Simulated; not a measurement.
# Ca4Si4Mg4, r2SCAN: a self-consistent calculation at fixed positions

Program: an electronic-structure code (development build), plane waves with its own PAW datasets. The cell matches entry 4000954 of the Crystallography Open Database, at 0.978 times its volume per atom.

## Input

Lengths are in Å, energies in eV and positions fractional. Keys for the starting density, mixing and convergence are left out.

```yaml
crystal:
  lattice:
    - [7.419733, 0.0, 0.0]
    - [0.0, 4.394349, 0.0]
    - [0.0, 0.0, 8.253202]
  atoms:
    - { symbol: Ca, position: [0.01945, 0.25, 0.68077] }
    - { symbol: Ca, position: [0.48055, 0.75, 0.18077] }
    - { symbol: Ca, position: [0.51945, 0.25, 0.81923] }
    - { symbol: Ca, position: [0.98055, 0.75, 0.31923] }
    - { symbol: Si, position: [0.27073, 0.25, 0.38565] }
    - { symbol: Si, position: [0.22927, 0.75, 0.88565] }
    - { symbol: Si, position: [0.77073, 0.25, 0.11435] }
    - { symbol: Si, position: [0.72927, 0.75, 0.61435] }
    - { symbol: Mg, position: [0.14423, 0.25, 0.06378] }
    - { symbol: Mg, position: [0.35577, 0.75, 0.56378] }
    - { symbol: Mg, position: [0.64423, 0.25, 0.43622] }
    - { symbol: Mg, position: [0.85577, 0.75, 0.93622] }
kpoints:
  mp_grid: { grid: [3, 4, 2], shift: [0.0, 0.5, 0.0] }
magnetization:
  spin_polarized: false
scf:
  occupations: { method: gaussian, width: 0.0152 }
  lower_state_search: "off"
hamiltonian:
  pseudopotentials: { kind: paw }
  xc: r2scan
basis:
  ecutwfc: 500
```

## Result

- Free energy: -17554.6716 eV per cell, -1462.8893 eV per atom (its zero depends on the PAW datasets)
- Energy extrapolated to zero smearing: -17554.6716 eV per cell
- Valence electrons: 96
- k-points at the start of the run: 8
- Spin: not polarised

Electrons near each atom are the smooth valence density's integral over a sphere (radii in Å: Ca 1.40, Si 1.40, Mg 1.40). The spheres may overlap, only waves up to 11 Å⁻¹ are summed, and the values aren't ionic charges.

| Atom | Electrons |
|---|---|
| Ca 1 | 8.44 |
| Ca 2 | 8.44 |
| Ca 3 | 8.44 |
| Ca 4 | 8.44 |
| Si 5 | 3.30 |
| Si 6 | 3.30 |
| Si 7 | 3.30 |
| Si 8 | 3.30 |
| Mg 9 | 9.00 |
| Mg 10 | 9.00 |
| Mg 11 | 9.00 |
| Mg 12 | 9.00 |

Long-wave Fourier components of the smooth valence density, as its integral over the cell times exp(-iG·r), in electrons:

| h k l | d, Å | Re | Im |
|---|---|---|---|
| 1 0 1 | 5.518 | 7.53 | 0.00 |
| 1 0 -1 | 5.518 | 7.53 | 0.00 |
| 0 0 2 | 4.127 | 5.59 | 0.00 |
| 0 1 1 | 3.879 | 6.78 | 0.00 |
| 0 1 -1 | 3.879 | -6.78 | 0.00 |
| 2 0 0 | 3.710 | 10.7 | 0.00 |
| 1 0 2 | 3.606 | -12.6 | 0.00 |
| 1 0 -2 | 3.606 | 12.6 | 0.00 |
| 1 1 1 | 3.437 | -15.7 | 0.00 |
| 1 1 -1 | 3.437 | -15.7 | 0.00 |
| 1 -1 1 | 3.437 | 15.7 | 0.00 |
| 1 -1 -1 | 3.437 | 15.7 | 0.00 |
| 2 0 1 | 3.384 | -4.74 | 0.00 |
| 2 0 -1 | 3.384 | 4.74 | 0.00 |

This state isn't known to be the ground state.
